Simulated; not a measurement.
# HGeSrGa, revPBE0: a self-consistent calculation at fixed positions

Program: an electronic-structure code (development build), plane waves with its own PAW datasets. The cell is strained, with displaced atoms. It was generated, and needn't be a real material.

## Input

Lengths are in Å, energies in eV and positions fractional. Keys for the starting density, mixing and convergence are left out.

```yaml
crystal:
  lattice:
    - [2.136783, 3.687923, 0.006909]
    - [-2.142038, 3.690957, 0.000334]
    - [0.007766, 0.00494, 5.038259]
  atoms:
    - { symbol: H, position: [0.669835, 0.679132, 0.929835] }
    - { symbol: Ge, position: [0.311813, 0.323806, 0.460668] }
    - { symbol: Sr, position: [0.065448, 0.979225, 0.996276] }
    - { symbol: Ga, position: [0.69765, 0.613619, 0.566894] }
kpoints:
  mp_grid: { grid: [3, 3, 3], shift: [0, 0, 0] }
magnetization:
  spin_polarized: false
scf:
  occupations: { method: fermi_dirac, width: 0.0227 }
hamiltonian:
  pseudopotentials: { kind: paw }
  xc: revpbe0
basis:
  ecutwfc: 420
```

## Result

The hybrid ran on the mesh above. Its free energy and density were then corrected to a 5×5×4 mesh, by adding the change that a revPBE run showed between the two meshes.

- Free energy: -11653.2951 eV per cell, -2913.3238 eV per atom (its zero depends on the PAW datasets)
- Valence electrons: 38
- k-points at the start of the run: 14
- Spin: not polarised

Electrons near each atom are the smooth valence density's integral over a sphere (radii in Å: H 0.66, Ge 1.40, Sr 1.40, Ga 1.40). The spheres may overlap, only waves up to 11 Å⁻¹ are summed, and the values aren't ionic charges.

| Atom | Electrons |
|---|---|
| H 1 | 0.68 |
| Ge 2 | 13.09 |
| Sr 3 | 8.04 |
| Ga 4 | 12.18 |

Long-wave Fourier components of the smooth valence density, as its integral over the cell times exp(-iG·r), in electrons:

| h k l | d, Å | Re | Im |
|---|---|---|---|
| 0 0 1 | 5.038 | -13.9 | 2.14 |
| 0 1 0 | 3.704 | -7.16 | -1.65 |
| 1 0 0 | 3.699 | -2.58 | -2.15 |
| 1 1 0 | 3.689 | -5.96 | -3.38 |
| 1 0 1 | 2.987 | 4.14 | -0.72 |
| 0 1 -1 | 2.987 | 19.5 | 5.92 |
| 0 1 1 | 2.982 | 9.81 | 2.42 |
| 1 1 1 | 2.979 | 18.8 | -1.09 |
| 1 0 -1 | 2.977 | 16.0 | -0.03 |
| 1 1 -1 | 2.974 | 7.72 | -1.33 |
| 0 0 2 | 2.519 | 17.1 | -1.36 |
| 1 -1 0 | 2.139 | 16.8 | -4.45 |
| 1 2 0 | 2.134 | 17.0 | 4.74 |
| 2 1 0 | 2.131 | 17.0 | 0.30 |

This state isn't known to be the ground state.
